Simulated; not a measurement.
# Eu2As2Ag2, PBE: a self-consistent calculation at fixed positions

Program: an electronic-structure code (development build), plane waves with its own PAW datasets. The cell is disordered. It was generated, and needn't be a real material.

## Input

Lengths are in Å, energies in eV and positions fractional. Keys for the starting density, mixing and convergence are left out.

```yaml
crystal:
  lattice:
    - [5.29902, -0.34991, -0.752183]
    - [-0.623781, 5.305659, -0.463627]
    - [-0.951333, -0.504442, 5.331869]
  atoms:
    - { symbol: Eu, position: [0.456271, 0.704753, 0.699925] }
    - { symbol: Eu, position: [0.942384, 0.049663, 0.248525] }
    - { symbol: As, position: [0.871668, 0.590221, 0.466421] }
    - { symbol: As, position: [0.31041, 0.742314, 0.161209] }
    - { symbol: Ag, position: [0.070799, 0.303195, 0.828393] }
    - { symbol: Ag, position: [0.545689, 0.1897, 0.496523] }
kpoints:
  mp_grid: { grid: [4, 4, 4], shift: [0.5, 0.5, 0.5] }
magnetization:
  spin_polarized: false
scf:
  occupations: { method: fermi_dirac }
  lower_state_search: "off"
hamiltonian:
  pseudopotentials: { kind: paw }
  xc: pbe
basis:
  ecutwfc: 420
```

## Result

- Free energy: -42414.6664 eV per cell, -7069.1111 eV per atom (its zero depends on the PAW datasets)
- Energy extrapolated to zero smearing: -42413.8612 eV per cell
- Valence electrons: 102
- k-points at the start of the run: 32
- Spin: not polarised

Electrons near each atom are the smooth valence density's integral over a sphere (radii in Å: Eu 1.40, As 1.40, Ag 1.40). The spheres may overlap, only waves up to 11 Å⁻¹ are summed, and the values aren't ionic charges.

| Atom | Electrons |
|---|---|
| Eu 1 | 14.87 |
| Eu 2 | 14.83 |
| As 3 | 14.09 |
| As 4 | 14.16 |
| Ag 5 | 18.11 |
| Ag 6 | 18.23 |

Long-wave Fourier components of the smooth valence density, as its integral over the cell times exp(-iG·r), in electrons:

| h k l | d, Å | Re | Im |
|---|---|---|---|
| 0 1 0 | 5.157 | -1.76 | -1.93 |
| 0 0 1 | 5.054 | -18.4 | -0.26 |
| 1 0 0 | 4.974 | 2.82 | -4.02 |
| 1 0 -1 | 4.361 | 8.70 | -12.7 |
| 0 1 -1 | 4.088 | -6.26 | 20.2 |
| 1 -1 0 | 4.075 | -11.3 | 15.9 |
| 1 -1 -1 | 3.346 | 20.0 | 24.3 |
| 1 1 -1 | 3.314 | -3.43 | 5.31 |
| 0 1 1 | 3.267 | 11.0 | -10.9 |
| 1 1 0 | 3.230 | 4.94 | -10.4 |
| 1 0 1 | 3.064 | 16.2 | -23.6 |
| 1 -1 1 | 3.023 | -7.46 | 27.0 |
| 1 0 -2 | 2.644 | -3.08 | -3.96 |
| 2 0 -1 | 2.610 | -27.5 | -17.1 |

This state isn't known to be the ground state.
